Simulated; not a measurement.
# F2, r2SCAN: a self-consistent calculation at fixed positions

Program: an electronic-structure code (development build), plane waves with its own PAW datasets. The system is an isolated atom, molecule or cluster in a periodic box.

## Input

Lengths are in Å, energies in eV and positions fractional. Keys for the starting density, mixing and convergence are left out.

```yaml
crystal:
  lattice:
    - [11.827951, 0.0, 0.0]
    - [0.0, 9.749404, 0.0]
    - [0.0, 0.0, 11.32158]
  atoms:
    - { symbol: F, position: [0.026832, 0.863651, 0.913631] }
    - { symbol: F, position: [0.061062, 0.988547, 0.922023] }
kpoints:
  mp_grid: { grid: [1, 1, 1], shift: [0.0, 0.0, 0.0] }
magnetization:
  spin_polarized: false
scf:
  occupations: { method: fermi_dirac }
  lower_state_search: "off"
hamiltonian:
  pseudopotentials: { kind: paw }
  xc: r2scan
basis:
  ecutwfc: 500
```

## Result

- Free energy: -1613.4202 eV per cell, -806.7101 eV per atom (its zero depends on the PAW datasets)
- Energy extrapolated to zero smearing: -1613.4202 eV per cell
- Valence electrons: 14
- k-points at the start of the run: 1
- Spin: not polarised

Electrons near each atom are the smooth valence density's integral over a sphere (radii in Å: F 0.96). The spheres may overlap, only waves up to 11 Å⁻¹ are summed, and the values aren't ionic charges.

| Atom | Electrons |
|---|---|
| F 1 | 6.89 |
| F 2 | 6.89 |

Long-wave Fourier components of the smooth valence density, as its integral over the cell times exp(-iG·r), in electrons:

| h k l | d, Å | Re | Im |
|---|---|---|---|
| 1 0 0 | 11.828 | 13.1 | -3.72 |
| 0 0 1 | 11.322 | 11.9 | 6.76 |
| 0 1 0 | 9.749 | 11.2 | 5.63 |
| 1 0 1 | 8.179 | 12.9 | 3.17 |
| 1 0 -1 | 8.179 | 9.40 | -9.54 |
| 1 1 0 | 7.523 | 11.5 | 2.19 |
| 1 -1 0 | 7.523 | 9.45 | -8.64 |
| 0 1 1 | 7.388 | 6.78 | 10.1 |
| 0 1 -1 | 7.388 | 12.4 | -0.65 |
| 1 1 1 | 6.266 | 8.62 | 7.32 |
| 1 1 -1 | 6.266 | 11.0 | -3.75 |
| 1 -1 1 | 6.266 | 12.3 | -2.81 |
| 1 -1 -1 | 6.266 | 3.84 | -11.8 |
| 2 0 0 | 5.914 | 10.8 | -6.64 |

This state isn't known to be the ground state.
